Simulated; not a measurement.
# S2Ag2Cu2, B3LYP: a self-consistent calculation at fixed positions

Program: an electronic-structure code (development build), plane waves with its own PAW datasets. The cell matches entry 8103391 of the Crystallography Open Database, at 1.048 times its volume per atom.

## Input

Lengths are in Å, energies in eV and positions fractional. Keys for the starting density, mixing and convergence are left out.

```yaml
crystal:
  lattice:
    - [2.062011, 3.382511, 0.0]
    - [2.062011, -3.382511, 0.0]
    - [0.0, 0.0, -8.115995]
  atoms:
    - { symbol: S, position: [0.8, 0.2, 0.75] }
    - { symbol: S, position: [0.2, 0.8, 0.25] }
    - { symbol: Ag, position: [0.0, 0.0, 0.0] }
    - { symbol: Ag, position: [0.0, 0.0, 0.5] }
    - { symbol: Cu, position: [0.46, 0.54, 0.75] }
    - { symbol: Cu, position: [0.54, 0.46, 0.25] }
kpoints:
  mp_grid: { grid: [3, 3, 1], shift: [0, 0, 0] }
magnetization:
  spin_polarized: false
scf:
  occupations: { method: fermi_dirac }
hamiltonian:
  pseudopotentials: { kind: paw }
  xc: b3lyp
basis:
  ecutwfc: 420
```

## Result

The hybrid ran on the mesh above. Its free energy and density were then corrected to a 5×5×3 mesh, by adding the change that a BLYP run showed between the two meshes.

- Free energy: -30287.1646 eV per cell, -5047.8608 eV per atom (its zero depends on the PAW datasets)
- Valence electrons: 88
- k-points at the start of the run: 4
- Spin: not polarised

Electrons near each atom are the smooth valence density's integral over a sphere (radii in Å: S 1.32, Ag 1.40, Cu 1.40). The spheres may overlap, only waves up to 11 Å⁻¹ are summed, and the values aren't ionic charges.

| Atom | Electrons |
|---|---|
| S 1 | 5.52 |
| S 2 | 5.52 |
| Ag 3 | 18.06 |
| Ag 4 | 18.06 |
| Cu 5 | 18.63 |
| Cu 6 | 18.63 |

Long-wave Fourier components of the smooth valence density, as its integral over the cell times exp(-iG·r), in electrons:

| h k l | d, Å | Re | Im |
|---|---|---|---|
| 0 0 2 | 4.058 | -10.3 | 0.00 |
| 0 1 0 | 3.521 | -0.12 | 0.00 |
| 1 0 0 | 3.521 | -0.12 | 0.00 |
| 1 -1 0 | 3.382 | 49.1 | 0.00 |
| 0 1 1 | 3.230 | -1.87 | 0.00 |
| 0 1 -1 | 3.230 | 1.87 | 0.00 |
| 1 0 1 | 3.230 | 1.87 | 0.00 |
| 1 0 -1 | 3.230 | -1.87 | 0.00 |
| 1 -1 1 | 3.122 | -17.6 | 0.00 |
| 1 -1 -1 | 3.122 | 17.6 | 0.00 |
| 0 1 2 | 2.660 | 48.5 | 0.00 |
| 0 1 -2 | 2.660 | 48.5 | 0.00 |
| 1 0 2 | 2.660 | 48.5 | 0.00 |
| 1 0 -2 | 2.660 | 48.5 | 0.00 |

This state isn't known to be the ground state.
